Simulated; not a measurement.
# ZrS, r2SCAN: a self-consistent calculation at fixed positions

Program: an electronic-structure code (development build), plane waves with its own PAW datasets. The cell is strained, with displaced atoms. It was generated, and needn't be a real material.

## Input

Lengths are in Å, energies in eV and positions fractional. Keys for the starting density, mixing and convergence are left out.

```yaml
crystal:
  lattice:
    - [-0.013963, 2.529971, 2.713175]
    - [2.619939, -0.060135, 2.759347]
    - [2.628905, 2.585109, -0.069101]
  atoms:
    - { symbol: Zr, position: [0.015619, 0.047963, 0.935674] }
    - { symbol: S, position: [0.51199, 0.448246, 0.453443] }
kpoints:
  mp_grid: { grid: [6, 6, 6], shift: [0.5, 0.0, 0.0] }
magnetization:
  spin_polarized: false
scf:
  occupations: { method: gaussian, width: 0.0141 }
  lower_state_search: "off"
hamiltonian:
  pseudopotentials: { kind: paw }
  xc: r2scan
basis:
  ecutwfc: 500
```

## Result

- Free energy: -5103.6605 eV per cell, -2551.8303 eV per atom (its zero depends on the PAW datasets)
- Energy extrapolated to zero smearing: -5103.6604 eV per cell
- Valence electrons: 18
- k-points at the start of the run: 108
- Spin: not polarised

Electrons near each atom are the smooth valence density's integral over a sphere (radii in Å: Zr 1.40, S 1.32). The spheres may overlap, only waves up to 11 Å⁻¹ are summed, and the values aren't ionic charges.

| Atom | Electrons |
|---|---|
| Zr 1 | 10.13 |
| S 2 | 5.69 |

Long-wave Fourier components of the smooth valence density, as its integral over the cell times exp(-iG·r), in electrons:

| h k l | d, Å | Re | Im |
|---|---|---|---|
| 0 0 1 | 3.121 | 2.96 | 1.62 |
| 0 1 0 | 3.108 | 3.22 | -2.81 |
| 1 0 0 | 3.038 | 3.25 | -0.38 |
| 1 1 1 | 3.017 | 3.67 | -1.42 |
| 1 1 0 | 2.769 | 7.15 | -1.55 |
| 0 1 1 | 2.631 | 6.62 | 1.67 |
| 1 0 1 | 2.586 | 6.51 | 1.88 |
| 0 1 -1 | 1.932 | 2.93 | -1.86 |
| 1 0 -1 | 1.916 | 3.10 | -1.61 |
| 1 2 1 | 1.899 | 3.09 | -0.32 |
| 2 1 1 | 1.851 | 3.11 | 0.00 |
| 1 -1 0 | 1.846 | 3.05 | 0.31 |
| 1 1 2 | 1.842 | 2.73 | 1.42 |
| 1 1 -1 | 1.675 | 1.30 | -1.43 |

This state isn't known to be the ground state.
